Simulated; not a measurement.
# Fe2W2O8, PBE +U: a self-consistent calculation at fixed positions

Program: an electronic-structure code (development build), plane waves with its own PAW datasets. The cell matches entry 9008124 of the Crystallography Open Database, at 0.985 times its volume per atom.

## Input

Lengths are in Å, energies in eV and positions fractional. Keys for the starting density, mixing and convergence are left out.

```yaml
crystal:
  lattice:
    - [4.70574627, 0.0, 0.0]
    - [0.0, 5.67375707, 0.0]
    - [0.0, 0.0, 4.92660793]
  atoms:
    - { symbol: Fe, position: [0.5, 0.6744, 0.25], spin: 4.0 }
    - { symbol: Fe, position: [0.5, 0.3256, 0.75], spin: -4.0 }
    - { symbol: W, position: [0.0, 0.1799, 0.25], spin: 1.0 }
    - { symbol: W, position: [0.0, 0.8201, 0.75], spin: -1.0 }
    - { symbol: O, position: [0.2159, 0.105, 0.566] }
    - { symbol: O, position: [0.7841, 0.105, 0.934] }
    - { symbol: O, position: [0.7841, 0.895, 0.434] }
    - { symbol: O, position: [0.2159, 0.895, 0.066] }
    - { symbol: O, position: [0.2538, 0.3744, 0.1096] }
    - { symbol: O, position: [0.7462, 0.3744, 0.3904] }
    - { symbol: O, position: [0.7462, 0.6256, 0.8904] }
    - { symbol: O, position: [0.2538, 0.6256, 0.6096] }
kpoints:
  mp_grid: { grid: [4, 3, 4], shift: [0.5, 0.0, 0.0] }
magnetization:
  spin_polarized: true
scf:
  occupations: { method: gaussian, width: 0.0307 }
hamiltonian:
  pseudopotentials: { kind: paw }
  xc: pbe
  hubbard:
    projectors: atomic
    sites:
      - { species: Fe, l: d, u_eff: 2.45 }
      - { species: W, l: d, u_eff: 2.1 }
basis:
  ecutwfc: 420
```

## Result

- Free energy: -34264.7164 eV per cell, -2855.3930 eV per atom (its zero depends on the PAW datasets)
- Energy extrapolated to zero smearing: -34264.7164 eV per cell
- Valence electrons: 108
- k-points at the start of the run: 16
- Spin: collinear
- Total spin moment of the cell: about 0.0 μB

Electrons near each atom are the smooth valence density's integral over a sphere (radii in Å: Fe 1.40, W 1.40, O 0.95). The spheres may overlap, only waves up to 11 Å⁻¹ are summed, and the values aren't ionic charges. The spin moments are the program's own, from other spheres that don't overlap.

| Atom | Electrons | Spin moment, μB |
|---|---|---|
| Fe 1 | 15.40 | 3.34 |
| Fe 2 | 15.40 | -3.34 |
| W 3 | 13.85 | -0.01 |
| W 4 | 13.85 | 0.01 |
| O 5 | 5.81 | -0.02 |
| O 6 | 5.81 | -0.02 |
| O 7 | 5.81 | 0.02 |
| O 8 | 5.81 | 0.02 |
| O 9 | 5.82 | 0.00 |
| O 10 | 5.82 | 0.00 |
| O 11 | 5.82 | 0.00 |
| O 12 | 5.82 | 0.00 |

Long-wave Fourier components of the smooth valence density, as the integral over the cell of the density times exp(-iG·r), in electrons:

| h k l | d, Å | Re | Im |
|---|---|---|---|
| 0 1 0 | 5.674 | -1.51 | 0.00 |
| 1 0 0 | 4.706 | -2.57 | 0.00 |
| 0 1 1 | 3.720 | 2.37 | 0.00 |
| 0 1 -1 | 3.720 | -2.37 | 0.00 |
| 1 1 0 | 3.622 | 22.1 | 0.00 |
| 1 -1 0 | 3.622 | 22.1 | 0.00 |
| 1 1 1 | 2.918 | -31.1 | 0.00 |
| 1 1 -1 | 2.918 | 31.2 | 0.00 |
| 1 -1 1 | 2.918 | 31.1 | 0.00 |
| 1 -1 -1 | 2.918 | -31.2 | 0.00 |
| 0 2 0 | 2.837 | -17.3 | 0.00 |
| 0 0 2 | 2.463 | -17.7 | 0.00 |
| 0 2 1 | 2.458 | -9.25 | 0.00 |
| 0 2 -1 | 2.458 | 9.25 | 0.00 |

This state isn't known to be the ground state.
